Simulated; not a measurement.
# Lu2Ir4Si4, a composed functional: a self-consistent calculation at fixed positions

Program: an electronic-structure code (development build), plane waves with its own PAW datasets. The cell is a known structure type with other elements put in, at an estimated volume. It was generated, and needn't be a real material.

## Input

Lengths are in Å, energies in eV and positions fractional. Keys for the starting density, mixing and convergence are left out.

```yaml
crystal:
  lattice:
    - [4.05783238, 0.0, 0.0]
    - [0.0, 4.05783238, 0.0]
    - [0.0, 0.0, 9.7393945]
  atoms:
    - { symbol: Lu, position: [0.25, 0.25, 0.7474] }
    - { symbol: Lu, position: [0.75, 0.75, 0.2526] }
    - { symbol: Ir, position: [0.25, 0.25, 0.3724] }
    - { symbol: Ir, position: [0.75, 0.75, 0.6276] }
    - { symbol: Si, position: [0.75, 0.25, 0.5] }
    - { symbol: Si, position: [0.25, 0.75, 0.5] }
    - { symbol: Si, position: [0.25, 0.25, 0.1328] }
    - { symbol: Si, position: [0.75, 0.75, 0.8672] }
    - { symbol: Ir, position: [0.75, 0.25, 0.0] }
    - { symbol: Ir, position: [0.25, 0.75, 0.0] }
kpoints:
  mp_grid: { grid: [5, 5, 2], shift: [0.5, 0.5, 0.5] }
magnetization:
  spin_polarized: false
scf:
  occupations: { method: fermi_dirac }
  lower_state_search: "off"
hamiltonian:
  pseudopotentials: { kind: paw }
  xc: { exchange: { rpw86: 0.21, rpbe: 0.79 }, correlation: pbesol }
basis:
  ecutwfc: 420
```

## Result

- Free energy: -80032.2129 eV per cell, -8003.2213 eV per atom (its zero depends on the PAW datasets)
- Energy extrapolated to zero smearing: -80032.1468 eV per cell
- Valence electrons: 134
- k-points at the start of the run: 6
- Spin: not polarised

Electrons near each atom are the smooth valence density's integral over a sphere (radii in Å: Lu 1.40, Ir 1.40, Si 1.40). The spheres may overlap, only waves up to 11 Å⁻¹ are summed, and the values aren't ionic charges.

| Atom | Electrons |
|---|---|
| Lu 1 | 22.85 |
| Lu 2 | 22.85 |
| Ir 3 | 16.54 |
| Ir 4 | 16.54 |
| Si 5 | 4.07 |
| Si 6 | 4.07 |
| Si 7 | 4.23 |
| Si 8 | 4.23 |
| Ir 9 | 16.30 |
| Ir 10 | 16.30 |

Long-wave Fourier components of the smooth valence density, as the integral over the cell of the density times exp(-iG·r), in electrons:

| h k l | d, Å | Re | Im |
|---|---|---|---|
| 0 0 1 | 9.739 | 6.68 | 0.00 |
| 0 0 2 | 4.870 | -11.3 | 0.00 |
| 0 1 1 | 3.746 | 18.5 | 0.00 |
| 0 1 -1 | 3.746 | -18.5 | 0.00 |
| 1 0 1 | 3.746 | 18.5 | 0.00 |
| 1 0 -1 | 3.746 | -18.5 | 0.00 |
| 0 0 3 | 3.247 | 34.4 | 0.00 |
| 0 1 2 | 3.117 | 17.2 | 0.00 |
| 0 1 -2 | 3.117 | -17.2 | 0.00 |
| 1 0 2 | 3.117 | 17.2 | 0.00 |
| 1 0 -2 | 3.117 | -17.2 | 0.00 |
| 1 1 0 | 2.869 | -33.4 | 0.00 |
| 1 -1 0 | 2.869 | 33.4 | 0.00 |
| 1 1 1 | 2.752 | 28.6 | 0.00 |

This state isn't known to be the ground state.
